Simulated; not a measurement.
# RuBr2, a composed functional: a self-consistent calculation at fixed positions

Program: an electronic-structure code (development build), plane waves with its own PAW datasets. The cell is a known structure type with other elements put in, at an estimated volume. It was generated, and needn't be a real material.

## Input

Lengths are in Å, energies in eV and positions fractional. Keys for the starting density, mixing and convergence are left out.

```yaml
crystal:
  lattice:
    - [1.905494, 3.300411, 0.0]
    - [-1.905494, 3.300411, 0.0]
    - [0.0, 0.0, 6.096517]
  atoms:
    - { symbol: Ru, position: [0.0, 0.0, 0.0] }
    - { symbol: Br, position: [0.33333, 0.33334, 0.2393] }
    - { symbol: Br, position: [0.66667, 0.66666, 0.7607] }
kpoints:
  mp_grid: { grid: [5, 5, 3], shift: [0.0, 0.0, 0.0] }
magnetization:
  spin_polarized: false
scf:
  occupations: { method: cold, width: 0.2738 }
  lower_state_search: "off"
hamiltonian:
  pseudopotentials: { kind: paw }
  xc: { exchange: { rpbe: 0.11, rpw86: 0.89 }, correlation: pbe }
basis:
  ecutwfc: 420
```

## Result

- Free energy: -11547.0925 eV per cell, -3849.0308 eV per atom (its zero depends on the PAW datasets)
- Energy extrapolated to zero smearing: -11547.0925 eV per cell
- Valence electrons: 30
- k-points at the start of the run: 12
- Spin: not polarised

Electrons near each atom are the smooth valence density's integral over a sphere (radii in Å: Ru 1.40, Br 1.40). The spheres may overlap, only waves up to 11 Å⁻¹ are summed, and the values aren't ionic charges.

| Atom | Electrons |
|---|---|
| Ru 1 | 14.88 |
| Br 2 | 6.08 |
| Br 3 | 6.08 |

Long-wave Fourier components of the smooth valence density, as its integral over the cell times exp(-iG·r), in electrons:

| h k l | d, Å | Re | Im |
|---|---|---|---|
| 0 0 1 | 6.096 | 14.7 | 0.00 |
| 0 1 0 | 3.300 | 7.15 | 0.00 |
| 1 0 0 | 3.300 | 7.15 | 0.00 |
| 1 1 0 | 3.300 | 7.15 | 0.00 |
| 0 0 2 | 3.048 | 4.10 | 0.00 |
| 0 1 1 | 2.902 | 4.61 | 0.00 |
| 0 1 -1 | 2.902 | 13.7 | 0.00 |
| 1 0 1 | 2.902 | 4.61 | 0.00 |
| 1 0 -1 | 2.902 | 13.7 | 0.00 |
| 1 1 1 | 2.902 | 13.7 | 0.00 |
| 1 1 -1 | 2.902 | 4.61 | 0.00 |
| 0 1 2 | 2.239 | 7.91 | 0.00 |
| 0 1 -2 | 2.239 | 8.42 | 0.00 |
| 1 0 2 | 2.239 | 7.91 | 0.00 |

This state isn't known to be the ground state.
